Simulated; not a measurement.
# Au4Pb2, r2SCAN: a self-consistent calculation at fixed positions

Program: an electronic-structure code (development build), plane waves with its own PAW datasets. The cell is a crystal's, with a point defect. It was generated, and needn't be a real material.

## Input

Lengths are in Å, energies in eV and positions fractional. Keys for the starting density, mixing and convergence are left out.

```yaml
crystal:
  lattice:
    - [-0.064727, 4.008494, 3.945225]
    - [3.914358, -0.048345, 3.928843]
    - [3.915309, 3.993063, -0.049295]
  atoms:
    - { symbol: Au, position: [0.00377, 0.978699, 0.981607] }
    - { symbol: Pb, position: [0.251103, 0.256293, 0.292876] }
    - { symbol: Au, position: [0.615215, 0.592058, 0.651424] }
    - { symbol: Au, position: [0.09103, 0.622269, 0.660582] }
    - { symbol: Au, position: [0.606966, 0.629083, 0.120224] }
    - { symbol: Pb, position: [0.608567, 0.098223, 0.649243] }
kpoints:
  mp_grid: { grid: [4, 4, 4], shift: [0.0, 0.5, 0.0] }
magnetization:
  spin_polarized: false
scf:
  occupations: { method: fermi_dirac }
  lower_state_search: "off"
hamiltonian:
  pseudopotentials: { kind: paw }
  xc: r2scan
basis:
  ecutwfc: 500
```

## Result

- Free energy: -76494.4831 eV per cell, -12749.0805 eV per atom (its zero depends on the PAW datasets)
- Energy extrapolated to zero smearing: -76494.4551 eV per cell
- Valence electrons: 104
- k-points at the start of the run: 32
- Spin: not polarised

Electrons near each atom are the smooth valence density's integral over a sphere (radii in Å: Au 1.40, Pb 1.40). The spheres may overlap, only waves up to 11 Å⁻¹ are summed, and the values aren't ionic charges.

| Atom | Electrons |
|---|---|
| Au 1 | 17.70 |
| Pb 2 | 11.96 |
| Au 3 | 17.95 |
| Au 4 | 17.94 |
| Au 5 | 17.95 |
| Pb 6 | 12.21 |

Long-wave Fourier components of the smooth valence density, as its integral over the cell times exp(-iG·r), in electrons:

| h k l | d, Å | Re | Im |
|---|---|---|---|
| 1 0 0 | 4.630 | -3.37 | 7.21 |
| 0 0 1 | 4.606 | 0.45 | 15.1 |
| 0 1 0 | 4.604 | -11.1 | 15.8 |
| 1 1 1 | 4.530 | 1.19 | -5.88 |
| 1 0 1 | 4.024 | 1.28 | 8.69 |
| 1 1 0 | 3.961 | 4.00 | -2.96 |
| 0 1 1 | 3.946 | 2.30 | 1.89 |
| 1 -1 0 | 2.841 | 22.1 | -3.35 |
| 0 1 -1 | 2.835 | 21.3 | 6.94 |
| 1 0 -1 | 2.819 | 14.2 | -1.10 |
| 2 1 1 | 2.811 | 13.3 | -0.13 |
| 1 1 2 | 2.795 | 11.9 | -3.61 |
| 1 2 1 | 2.773 | 21.4 | -2.55 |
| 1 -1 1 | 2.432 | 21.0 | -14.7 |

This state isn't known to be the ground state.
